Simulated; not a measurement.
# F6SnCu, r2SCAN: a self-consistent calculation at fixed positions

Program: an electronic-structure code (development build), plane waves with its own PAW datasets. The cell matches entry 8103869 of the Crystallography Open Database, at 1.035 times its volume per atom.

## Input

Lengths are in Å, energies in eV and positions fractional. Keys for the starting density, mixing and convergence are left out.

```yaml
crystal:
  lattice:
    - [5.56571662, 0.0, 0.0]
    - [-2.29007544, 4.62752471, 0.0]
    - [-0.23403722, -3.10422964, 4.31777433]
  atoms:
    - { symbol: F, position: [0.748, 0.118, 0.871] }
    - { symbol: F, position: [0.252, 0.882, 0.129] }
    - { symbol: F, position: [0.737, 0.876, 0.266] }
    - { symbol: F, position: [0.263, 0.124, 0.734] }
    - { symbol: Sn, position: [0.5, 0.0, 0.5] }
    - { symbol: Cu, position: [0.0, 0.0, 0.0], spin: 1.0 }
    - { symbol: F, position: [0.25, 0.497, 0.364] }
    - { symbol: F, position: [0.75, 0.503, 0.636] }
kpoints:
  mp_grid: { grid: [4, 5, 4], shift: [0.0, 0.0, 0.5] }
magnetization:
  spin_polarized: true
scf:
  occupations: { method: fermi_dirac, width: 0.0549 }
hamiltonian:
  pseudopotentials: { kind: paw }
  xc: r2scan
basis:
  ecutwfc: 500
```

## Result

- Free energy: -17529.9690 eV per cell, -2191.2461 eV per atom (its zero depends on the PAW datasets)
- Energy extrapolated to zero smearing: -17529.9690 eV per cell
- Valence electrons: 75
- k-points at the start of the run: 40
- Spin: collinear
- Total spin moment of the cell: about 1.0 μB

Electrons near each atom are the smooth valence density's integral over a sphere (radii in Å: F 0.96, Sn 1.40, Cu 1.40). The spheres may overlap, only waves up to 11 Å⁻¹ are summed, and the values aren't ionic charges. The spin moments are the program's own, from other spheres that don't overlap.

| Atom | Electrons | Spin moment, μB |
|---|---|---|
| F 1 | 6.76 | 0.04 |
| F 2 | 6.76 | 0.04 |
| F 3 | 6.76 | 0.01 |
| F 4 | 6.76 | 0.01 |
| Sn 5 | 12.78 | 0.00 |
| Cu 6 | 18.51 | 0.81 |
| F 7 | 6.76 | 0.04 |
| F 8 | 6.76 | 0.04 |

Long-wave Fourier components of the smooth valence density, as its integral over the cell times exp(-iG·r), in electrons:

| h k l | d, Å | Re | Im |
|---|---|---|---|
| 1 0 0 | 4.682 | 4.85 | 0.00 |
| 0 1 -1 | 4.364 | 5.07 | 0.00 |
| 0 0 1 | 4.318 | 5.28 | 0.00 |
| 1 -1 0 | 4.259 | 5.90 | 0.00 |
| 1 0 -1 | 3.918 | 31.1 | 0.00 |
| 0 1 0 | 3.757 | 30.2 | 0.00 |
| 1 -1 1 | 3.755 | 30.1 | 0.00 |
| 1 1 -1 | 2.825 | 18.2 | 0.00 |
| 2 -1 0 | 2.767 | 15.6 | 0.00 |
| 1 0 1 | 2.738 | 16.1 | 0.00 |
| 0 1 -2 | 2.659 | 9.08 | 0.00 |
| 1 -1 -1 | 2.612 | 5.07 | 0.00 |
| 1 -2 1 | 2.581 | 5.71 | 0.00 |
| 2 0 -1 | 2.441 | 8.30 | 0.00 |

This state isn't known to be the ground state.
